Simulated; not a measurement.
# SiF6N2, PBE: a self-consistent calculation at fixed positions

Program: an electronic-structure code (development build), plane waves with its own PAW datasets. The cell is strained, with displaced atoms. It was generated, and needn't be a real material.

## Input

Lengths are in Å, energies in eV and positions fractional. Keys for the starting density, mixing and convergence are left out.

```yaml
crystal:
  lattice:
    - [5.592907, -0.000358, -0.000434]
    - [-2.796764, 4.844013, -0.000809]
    - [-0.000359, -0.000981, 4.630791]
  atoms:
    - { symbol: Si, position: [0.986387, 0.985489, 0.005458] }
    - { symbol: F, position: [0.139479, 0.862001, 0.201497] }
    - { symbol: F, position: [0.129418, 0.274043, 0.200145] }
    - { symbol: F, position: [0.733865, 0.861927, 0.192165] }
    - { symbol: F, position: [0.877142, 0.143707, 0.806636] }
    - { symbol: F, position: [0.267563, 0.129604, 0.788848] }
    - { symbol: F, position: [0.864382, 0.736114, 0.808773] }
    - { symbol: "N", position: [0.331166, 0.666574, 0.251496] }
    - { symbol: "N", position: [0.675394, 0.348049, 0.737438] }
kpoints:
  mp_grid: { grid: [4, 4, 4], shift: [0.0, 0.0, 0.5] }
magnetization:
  spin_polarized: false
scf:
  occupations: { method: fermi_dirac }
  lower_state_search: "off"
hamiltonian:
  pseudopotentials: { kind: paw }
  xc: pbe
basis:
  ecutwfc: 420
```

## Result

- Free energy: -6239.3987 eV per cell, -693.2665 eV per atom (its zero depends on the PAW datasets)
- Energy extrapolated to zero smearing: -6239.2855 eV per cell
- Valence electrons: 56
- k-points at the start of the run: 32
- Spin: not polarised

Electrons near each atom are the smooth valence density's integral over a sphere (radii in Å: Si 1.40, F 0.96, N 1.02). The spheres may overlap, only waves up to 11 Å⁻¹ are summed, and the values aren't ionic charges.

| Atom | Electrons |
|---|---|
| Si 1 | 11.04 |
| F 2 | 6.78 |
| F 3 | 6.75 |
| F 4 | 6.88 |
| F 5 | 6.80 |
| F 6 | 6.73 |
| F 7 | 6.86 |
| N 8 | 3.99 |
| N 9 | 3.97 |

Long-wave Fourier components of the smooth valence density, as its integral over the cell times exp(-iG·r), in electrons:

| h k l | d, Å | Re | Im |
|---|---|---|---|
| 1 -1 0 | 4.844 | 13.3 | 0.15 |
| 0 1 0 | 4.844 | 12.8 | 0.47 |
| 1 0 0 | 4.843 | 14.2 | -0.02 |
| 0 0 1 | 4.631 | 13.7 | -0.03 |
| 0 1 -1 | 3.348 | -5.75 | 0.69 |
| 1 0 -1 | 3.348 | 16.7 | 0.78 |
| 1 -1 1 | 3.347 | 16.7 | 1.52 |
| 1 -1 -1 | 3.347 | -5.53 | 0.10 |
| 0 1 1 | 3.346 | 16.7 | 1.12 |
| 1 0 1 | 3.346 | -4.72 | 1.07 |
| 1 -2 0 | 2.797 | -0.47 | -0.84 |
| 2 -1 0 | 2.796 | 0.06 | 1.91 |
| 1 1 0 | 2.796 | 0.02 | -1.03 |
| 2 -2 0 | 2.422 | -13.7 | 0.41 |

This state isn't known to be the ground state.
